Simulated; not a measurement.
# Zn8, r2SCAN: a self-consistent calculation at fixed positions

Program: an electronic-structure code (development build), plane waves with its own PAW datasets. The cell is a known structure type with other elements put in, at an estimated volume, with no exact symmetry. It was generated, and needn't be a real material.

## Input

Lengths are in Å, energies in eV and positions fractional. Keys for the starting density, mixing and convergence are left out.

```yaml
crystal:
  lattice:
    - [5.2673738, 0.00149285, -0.01932001]
    - [-2.63239376, 4.61803199, 0.00894719]
    - [2.61575396, -1.78e-05, 4.87148867]
  atoms:
    - { symbol: Zn, position: [0.046416, 0.335886, 0.266309] }
    - { symbol: Zn, position: [0.03098, 0.831857, 0.219279] }
    - { symbol: Zn, position: [0.526803, 0.317417, 0.183183] }
    - { symbol: Zn, position: [0.572361, 0.827241, 0.223052] }
    - { symbol: Zn, position: [0.535414, 0.17478, 0.690721] }
    - { symbol: Zn, position: [0.436069, 0.650115, 0.787147] }
    - { symbol: Zn, position: [0.965264, 0.170097, 0.766232] }
    - { symbol: Zn, position: [0.94737, 0.657807, 0.710621] }
kpoints:
  mp_grid: { grid: [4, 4, 4], shift: [0.0, 0.0, 0.5] }
magnetization:
  spin_polarized: false
scf:
  occupations: { method: fermi_dirac }
  lower_state_search: "off"
hamiltonian:
  pseudopotentials: { kind: paw }
  xc: r2scan
basis:
  ecutwfc: 500
```

## Result

- Free energy: -26604.5724 eV per cell, -3325.5715 eV per atom (its zero depends on the PAW datasets)
- Energy extrapolated to zero smearing: -26604.5434 eV per cell
- Valence electrons: 96
- k-points at the start of the run: 32
- Spin: not polarised

Electrons near each atom are the smooth valence density's integral over a sphere (radii in Å: Zn 1.40). The spheres may overlap, only waves up to 11 Å⁻¹ are summed, and the values aren't ionic charges.

| Atom | Electrons |
|---|---|
| Zn 1 | 11.46 |
| Zn 2 | 11.36 |
| Zn 3 | 11.37 |
| Zn 4 | 11.38 |
| Zn 5 | 11.41 |
| Zn 6 | 11.35 |
| Zn 7 | 11.35 |
| Zn 8 | 11.38 |

Long-wave Fourier components of the smooth valence density, as its integral over the cell times exp(-iG·r), in electrons:

| h k l | d, Å | Re | Im |
|---|---|---|---|
| 0 0 1 | 4.881 | 4.02 | -0.07 |
| 0 1 0 | 4.619 | -1.67 | -1.37 |
| 1 0 0 | 4.154 | 0.79 | 4.86 |
| 1 -1 0 | 4.152 | -0.86 | 2.45 |
| 1 0 1 | 4.134 | -6.82 | -1.37 |
| 1 -1 1 | 4.133 | 4.34 | -2.66 |
| 0 1 -1 | 3.355 | -1.82 | 4.54 |
| 0 1 1 | 3.354 | 0.75 | -0.06 |
| 1 0 -1 | 2.660 | -1.62 | -0.38 |
| 1 -1 -1 | 2.659 | 5.30 | 7.40 |
| 1 0 2 | 2.644 | 0.80 | 3.74 |
| 1 -1 2 | 2.644 | -19.9 | -3.14 |
| 2 -1 1 | 2.634 | 0.39 | 9.64 |
| 1 1 0 | 2.568 | 1.07 | 4.92 |

This state isn't known to be the ground state.
